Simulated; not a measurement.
# Ca2Ti2Si2O10, LDA: a self-consistent calculation at fixed positions

Program: an electronic-structure code (development build), plane waves with its own PAW datasets. The cell is strained, with displaced atoms. It was generated, and needn't be a real material.

## Input

Lengths are in Å, energies in eV and positions fractional. Keys for the starting density, mixing and convergence are left out.

```yaml
crystal:
  lattice:
    - [3.259632, 4.312867, -0.080236]
    - [3.314174, -4.353928, 0.047816]
    - [2.882836, 0.077029, -6.426692]
  atoms:
    - { symbol: Ca, position: [0.163995, 0.832554, 0.250573] }
    - { symbol: Ca, position: [0.825372, 0.179538, 0.74346] }
    - { symbol: Ti, position: [0.493208, 0.511545, 0.993515] }
    - { symbol: Ti, position: [0.497843, 0.51615, 0.506412] }
    - { symbol: Si, position: [0.186361, 0.804812, 0.755916] }
    - { symbol: Si, position: [0.837604, 0.187572, 0.25314] }
    - { symbol: O, position: [0.54964, 0.426339, 0.746878] }
    - { symbol: O, position: [0.426176, 0.581811, 0.235415] }
    - { symbol: O, position: [0.240536, 0.115168, 0.591703] }
    - { symbol: O, position: [0.897013, 0.74578, 0.904724] }
    - { symbol: O, position: [0.753713, 0.853831, 0.414373] }
    - { symbol: O, position: [0.1247, 0.257651, 0.086095] }
    - { symbol: O, position: [0.397442, 0.784572, 0.910612] }
    - { symbol: O, position: [0.185929, 0.596841, 0.610724] }
    - { symbol: O, position: [0.61337, 0.203012, 0.123309] }
    - { symbol: O, position: [0.815832, 0.385434, 0.382673] }
kpoints:
  mp_grid: { grid: [4, 4, 3], shift: [0.0, 0.0, 0.5] }
magnetization:
  spin_polarized: false
scf:
  occupations: { method: gaussian, width: 0.1908 }
  lower_state_search: "off"
hamiltonian:
  pseudopotentials: { kind: paw }
  xc: lda
basis:
  ecutwfc: 420
```

## Result

- Free energy: -15238.9646 eV per cell, -952.4353 eV per atom (its zero depends on the PAW datasets)
- Energy extrapolated to zero smearing: -15238.9646 eV per cell
- Valence electrons: 112
- k-points at the start of the run: 26
- Spin: not polarised

Electrons near each atom are the smooth valence density's integral over a sphere (radii in Å: Ca 1.40, Ti 1.40, Si 1.40, O 0.95). The spheres may overlap, only waves up to 11 Å⁻¹ are summed, and the values aren't ionic charges.

| Atom | Electrons |
|---|---|
| Ca 1 | 8.62 |
| Ca 2 | 8.55 |
| Ti 3 | 12.77 |
| Ti 4 | 12.43 |
| Si 5 | 6.57 |
| Si 6 | 6.99 |
| O 7 | 5.81 |
| O 8 | 5.75 |
| O 9 | 5.73 |
| O 10 | 5.88 |
| O 11 | 5.80 |
| O 12 | 5.90 |
| O 13 | 5.85 |
| O 14 | 5.83 |
| O 15 | 5.75 |
| O 16 | 5.85 |

Long-wave Fourier components of the smooth valence density, as the integral over the cell of the density times exp(-iG·r), in electrons:

| h k l | d, Å | Re | Im |
|---|---|---|---|
| 0 0 1 | 6.410 | 0.35 | 0.07 |
| 0 1 0 | 4.979 | -18.8 | 1.93 |
| 1 0 0 | 4.870 | -15.0 | -1.47 |
| 1 0 1 | 4.776 | -4.59 | -2.28 |
| 0 1 1 | 4.759 | 3.28 | -0.88 |
| 1 -1 0 | 4.332 | 11.1 | 2.48 |
| 1 -1 1 | 3.639 | -0.53 | 2.51 |
| 1 -1 -1 | 3.541 | -0.32 | -0.75 |
| 0 1 -1 | 3.426 | -0.56 | 1.71 |
| 1 0 -1 | 3.349 | -2.42 | -0.90 |
| 1 1 1 | 3.281 | -0.24 | 1.01 |
| 1 0 2 | 3.258 | -28.2 | -0.08 |
| 0 1 2 | 3.217 | -28.6 | 3.32 |
| 0 0 2 | 3.205 | 2.95 | -1.77 |

This state isn't known to be the ground state.
